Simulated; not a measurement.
# Sr4H4Ge4Ga4, r2SCAN: a self-consistent calculation at fixed positions

Program: an electronic-structure code (development build), plane waves with its own PAW datasets. The cell is a slab in vacuum. It was generated, and needn't be a real material.

## Input

Lengths are in Å, energies in eV and positions fractional. Keys for the starting density, mixing and convergence are left out.

```yaml
crystal:
  lattice:
    - [4.241449, 0.0, 0.0]
    - [-0.020552, 4.872032, 0.0]
    - [0.0, 0.0, 21.977492]
  atoms:
    - { symbol: Sr, position: [0.884672, 0.0071, 0.021927] }
    - { symbol: Sr, position: [0.389908, 0.023393, 0.187869] }
    - { symbol: Sr, position: [0.89743, 0.039162, 0.359183] }
    - { symbol: Sr, position: [0.443332, 0.035321, 0.524885] }
    - { symbol: H, position: [0.892716, 0.938427, 0.133526] }
    - { symbol: H, position: [0.41732, 0.97086, 0.305036] }
    - { symbol: H, position: [0.987781, 0.950551, 0.464275] }
    - { symbol: H, position: [0.454063, 0.97927, 0.632868] }
    - { symbol: Ge, position: [0.402156, 0.460945, 0.079334] }
    - { symbol: Ge, position: [0.970098, 0.470796, 0.24781] }
    - { symbol: Ge, position: [0.424035, 0.504864, 0.409095] }
    - { symbol: Ge, position: [0.944716, 0.478428, 0.58296] }
    - { symbol: Ga, position: [0.916393, 0.568961, 0.13773] }
    - { symbol: Ga, position: [0.459323, 0.601348, 0.303901] }
    - { symbol: Ga, position: [0.928474, 0.552567, 0.468893] }
    - { symbol: Ga, position: [0.418902, 0.63936, 0.632318] }
kpoints:
  mp_grid: { grid: [4, 4, 1], shift: [0.5, 0.5, 0.0] }
magnetization:
  spin_polarized: false
scf:
  occupations: { method: fermi_dirac }
  lower_state_search: "off"
hamiltonian:
  pseudopotentials: { kind: paw }
  xc: r2scan
basis:
  ecutwfc: 500
```

## Result

- Free energy: -46662.5443 eV per cell, -2916.4090 eV per atom (its zero depends on the PAW datasets)
- Energy extrapolated to zero smearing: -46662.5102 eV per cell
- Valence electrons: 152
- k-points at the start of the run: 8
- Spin: not polarised

Electrons near each atom are the smooth valence density's integral over a sphere (radii in Å: Sr 1.40, H 0.66, Ge 1.40, Ga 1.40). The spheres may overlap, only waves up to 11 Å⁻¹ are summed, and the values aren't ionic charges.

| Atom | Electrons |
|---|---|
| Sr 1 | 7.96 |
| Sr 2 | 8.04 |
| Sr 3 | 8.06 |
| Sr 4 | 8.03 |
| H 5 | 0.68 |
| H 6 | 0.67 |
| H 7 | 0.66 |
| H 8 | 0.66 |
| Ge 9 | 12.97 |
| Ge 10 | 13.10 |
| Ge 11 | 13.16 |
| Ge 12 | 13.02 |
| Ga 13 | 12.21 |
| Ga 14 | 12.27 |
| Ga 15 | 12.12 |
| Ga 16 | 12.04 |

Long-wave Fourier components of the smooth valence density, as the integral over the cell of the density times exp(-iG·r), in electrons:

| h k l | d, Å | Re | Im |
|---|---|---|---|
| 0 0 1 | 21.977 | -32.4 | -53.8 |
| 0 0 2 | 10.989 | 14.1 | -27.3 |
| 0 0 3 | 7.326 | 1.71 | 0.32 |
| 0 0 4 | 5.494 | -13.9 | -13.2 |
| 0 1 0 | 4.872 | -52.7 | 13.1 |
| 0 1 1 | 4.757 | 18.3 | 10.1 |
| 0 1 -1 | 4.757 | 18.4 | -26.2 |
| 0 1 2 | 4.454 | 4.22 | 9.54 |
| 0 1 -2 | 4.454 | -3.31 | -17.2 |
| 0 0 5 | 4.396 | 4.91 | -14.5 |
| 1 0 0 | 4.241 | 0.56 | -2.17 |
| 1 0 1 | 4.165 | 3.69 | -2.04 |
| 1 0 -1 | 4.165 | 2.29 | 4.75 |
| 0 1 3 | 4.057 | -0.51 | 6.56 |

This state isn't known to be the ground state.
